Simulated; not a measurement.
# MgF6Ca, r2SCAN: a self-consistent calculation at fixed positions

Program: an electronic-structure code (development build), plane waves with its own PAW datasets. The cell is a known structure type with other elements put in, then strained and with its atoms displaced. It was generated, and needn't be a real material.

## Input

Lengths are in Å, energies in eV and positions fractional. Keys for the starting density, mixing and convergence are left out.

```yaml
crystal:
  lattice:
    - [5.164488, 0.01114, -0.036542]
    - [-2.572596, 4.48369, 0.048128]
    - [-2.613384, 1.523264, 4.837505]
  atoms:
    - { symbol: Mg, position: [0.027042, 0.976231, 0.019292] }
    - { symbol: F, position: [0.248493, 0.108056, 0.771094] }
    - { symbol: F, position: [0.931931, 0.377755, 0.783287] }
    - { symbol: F, position: [0.61883, 0.758874, 0.760391] }
    - { symbol: F, position: [0.75478, 0.884277, 0.200486] }
    - { symbol: F, position: [0.062199, 0.613011, 0.202427] }
    - { symbol: F, position: [0.389881, 0.26653, 0.207011] }
    - { symbol: Ca, position: [0.49539, 0.495961, 0.487104] }
kpoints:
  mp_grid: { grid: [4, 4, 4], shift: [0.0, 0.0, 0.0] }
magnetization:
  spin_polarized: false
scf:
  occupations: { method: tetrahedron }
  lower_state_search: "off"
hamiltonian:
  pseudopotentials: { kind: paw }
  xc: r2scan
basis:
  ecutwfc: 500
```

## Result

- Free energy: -8609.8153 eV per cell, -1076.2269 eV per atom (its zero depends on the PAW datasets)
- Valence electrons: 62
- k-points at the start of the run: 36
- Spin: not polarised

Electrons near each atom are the smooth valence density's integral over a sphere (radii in Å: Mg 1.40, F 0.96, Ca 1.40). The spheres may overlap, only waves up to 11 Å⁻¹ are summed, and the values aren't ionic charges.

| Atom | Electrons |
|---|---|
| Mg 1 | 10.77 |
| F 2 | 6.65 |
| F 3 | 6.57 |
| F 4 | 6.59 |
| F 5 | 6.65 |
| F 6 | 6.70 |
| F 7 | 6.64 |
| Ca 8 | 8.70 |

Long-wave Fourier components of the smooth valence density, as its integral over the cell times exp(-iG·r), in electrons:

| h k l | d, Å | Re | Im |
|---|---|---|---|
| 0 0 1 | 4.809 | 8.99 | -1.04 |
| 1 -1 -1 | 4.291 | 4.93 | -0.74 |
| 1 0 0 | 4.276 | 3.15 | -1.12 |
| 0 1 0 | 4.270 | 0.84 | 1.01 |
| 0 1 1 | 3.834 | 17.6 | 2.22 |
| 1 0 -1 | 3.818 | 16.4 | -0.54 |
| 1 -1 0 | 3.766 | 18.6 | -2.16 |
| 1 -1 -2 | 2.833 | 8.94 | 0.29 |
| 1 0 1 | 2.803 | 12.5 | -1.35 |
| 0 1 -1 | 2.793 | 8.46 | 0.10 |
| 1 1 0 | 2.594 | -5.10 | 0.61 |
| 1 -2 -1 | 2.584 | -0.87 | -2.40 |
| 2 -1 -1 | 2.582 | -2.91 | -1.29 |
| 0 1 2 | 2.442 | 4.40 | -1.51 |

This state isn't known to be the ground state.
